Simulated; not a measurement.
# Ru4Se8, PBE: a self-consistent calculation at fixed positions

Program: an electronic-structure code (development build), plane waves with its own PAW datasets. The cell matches entry 1539207 of the Crystallography Open Database, at 1.047 times its volume per atom.

## Input

Lengths are in Å, energies in eV and positions fractional. Keys for the starting density, mixing and convergence are left out.

```yaml
crystal:
  lattice:
    - [6.012529, 0.0, 0.0]
    - [0.0, 6.012529, 0.0]
    - [0.0, 0.0, 6.012529]
  atoms:
    - { symbol: Ru, position: [0.0, 0.0, 0.0] }
    - { symbol: Ru, position: [0.5, 0.0, 0.5] }
    - { symbol: Ru, position: [0.5, 0.5, 0.0] }
    - { symbol: Ru, position: [0.0, 0.5, 0.5] }
    - { symbol: Se, position: [0.38, 0.38, 0.38] }
    - { symbol: Se, position: [0.12, 0.62, 0.88] }
    - { symbol: Se, position: [0.88, 0.12, 0.62] }
    - { symbol: Se, position: [0.62, 0.88, 0.12] }
    - { symbol: Se, position: [0.62, 0.62, 0.62] }
    - { symbol: Se, position: [0.88, 0.38, 0.12] }
    - { symbol: Se, position: [0.12, 0.88, 0.38] }
    - { symbol: Se, position: [0.38, 0.12, 0.88] }
kpoints:
  mp_grid: { grid: [3, 3, 3], shift: [0.5, 0.5, 0.5] }
magnetization:
  spin_polarized: false
scf:
  occupations: { method: fermi_dirac }
  lower_state_search: "off"
hamiltonian:
  pseudopotentials: { kind: paw }
  xc: pbe
basis:
  ecutwfc: 420
```

## Result

- Free energy: -67272.3764 eV per cell, -5606.0314 eV per atom (its zero depends on the PAW datasets)
- Energy extrapolated to zero smearing: -67272.3726 eV per cell
- Valence electrons: 192
- k-points at the start of the run: 4
- Spin: not polarised

Electrons near each atom are the smooth valence density's integral over a sphere (radii in Å: Ru 1.40, Se 1.40). The spheres may overlap, only waves up to 11 Å⁻¹ are summed, and the values aren't ionic charges.

| Atom | Electrons |
|---|---|
| Ru 1 | 15.34 |
| Ru 2 | 15.34 |
| Ru 3 | 15.34 |
| Ru 4 | 15.34 |
| Se 5 | 15.19 |
| Se 6 | 15.19 |
| Se 7 | 15.19 |
| Se 8 | 15.19 |
| Se 9 | 15.19 |
| Se 10 | 15.19 |
| Se 11 | 15.19 |
| Se 12 | 15.19 |

Long-wave Fourier components of the smooth valence density, as its integral over the cell times exp(-iG·r), in electrons:

| h k l | d, Å | Re | Im |
|---|---|---|---|
| 1 1 1 | 3.471 | 7.09 | 0.00 |
| 1 1 -1 | 3.471 | 7.09 | 0.00 |
| 1 -1 1 | 3.471 | 7.09 | 0.00 |
| 1 -1 -1 | 3.471 | 7.09 | 0.00 |
| 0 0 2 | 3.006 | 44.3 | 0.00 |
| 0 2 0 | 3.006 | 44.3 | 0.00 |
| 2 0 0 | 3.006 | 44.3 | 0.00 |
| 0 2 1 | 2.689 | 54.8 | 0.00 |
| 0 2 -1 | 2.689 | -54.8 | 0.00 |
| 1 0 2 | 2.689 | 54.8 | 0.00 |
| 1 0 -2 | 2.689 | -54.8 | 0.00 |
| 2 1 0 | 2.689 | 54.8 | 0.00 |
| 2 -1 0 | 2.689 | -54.8 | 0.00 |
| 1 1 2 | 2.455 | -37.4 | 0.00 |

This state isn't known to be the ground state.
